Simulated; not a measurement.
# F6CrHg, r2SCAN +U: a self-consistent calculation at fixed positions

Program: an electronic-structure code (development build), plane waves with its own PAW datasets. The cell is a slab in vacuum. It was generated, and needn't be a real material.

## Input

Lengths are in Å, energies in eV and positions fractional. Keys for the starting density, mixing and convergence are left out.

```yaml
crystal:
  lattice:
    - [5.792989, 0.0, 0.0]
    - [-2.357628, -8.854392, 0.0]
    - [0.0, 0.0, 13.695798]
  atoms:
    - { symbol: F, position: [0.259672, 0.007853, 0.061797] }
    - { symbol: F, position: [0.307375, 0.666847, 0.080284] }
    - { symbol: F, position: [0.294796, 0.344878, 0.078437] }
    - { symbol: F, position: [0.828447, 0.667052, 0.027931] }
    - { symbol: F, position: [0.879267, 0.99574, 0.053839] }
    - { symbol: F, position: [0.78009, 0.300139, 0.010714] }
    - { symbol: Cr, position: [0.044861, 0.850393, 0.067781] }
    - { symbol: Hg, position: [0.653863, 0.128017, 0.148403] }
kpoints:
  mp_grid: { grid: [3, 2, 1], shift: [0.0, 0.5, 0.0] }
magnetization:
  spin_polarized: false
scf:
  occupations: { method: fermi_dirac }
  lower_state_search: "off"
hamiltonian:
  pseudopotentials: { kind: paw }
  xc: r2scan
  hubbard:
    projectors: all-electron-ortho-atomic
    sites: [{ species: Cr, l: d, u_eff: 4.78 }]
basis:
  ecutwfc: 500
```

## Result

- Free energy: -22052.6758 eV per cell, -2756.5845 eV per atom (its zero depends on the PAW datasets)
- Energy extrapolated to zero smearing: -22052.4749 eV per cell
- Valence electrons: 76
- k-points at the start of the run: 3
- Spin: not polarised

Electrons near each atom are the smooth valence density's integral over a sphere (radii in Å: F 0.96, Cr 1.40, Hg 1.40). The spheres may overlap, only waves up to 11 Å⁻¹ are summed, and the values aren't ionic charges.

| Atom | Electrons |
|---|---|
| F 1 | 6.79 |
| F 2 | 6.50 |
| F 3 | 6.40 |
| F 4 | 6.60 |
| F 5 | 6.71 |
| F 6 | 6.46 |
| Cr 7 | 14.11 |
| Hg 8 | 18.20 |

Eigenvalues of the Hubbard occupation matrices (for one spin):

- Cr 7 3d: 0.06 0.16 0.31 0.51 0.96

Long-wave Fourier components of the smooth valence density, as its integral over the cell times exp(-iG·r), in electrons:

| h k l | d, Å | Re | Im |
|---|---|---|---|
| 0 0 1 | 13.696 | 63.1 | -34.2 |
| 0 1 0 | 8.854 | 20.9 | -3.55 |
| 0 1 1 | 7.436 | 9.33 | -12.8 |
| 0 1 -1 | 7.436 | 20.4 | 14.3 |
| 0 0 2 | 6.848 | 33.7 | -49.9 |
| 1 0 0 | 5.598 | 6.10 | 8.35 |
| 0 1 2 | 5.417 | -1.13 | -8.93 |
| 0 1 -2 | 5.417 | 5.22 | 26.5 |
| 1 -1 0 | 5.401 | -8.72 | -9.40 |
| 1 0 1 | 5.182 | 13.2 | 7.57 |
| 1 0 -1 | 5.182 | 5.01 | 1.63 |
| 1 -1 1 | 5.024 | -3.68 | -1.27 |
| 1 -1 -1 | 5.024 | -2.01 | -18.6 |
| 0 0 3 | 4.565 | 6.77 | -44.4 |

This state isn't known to be the ground state.
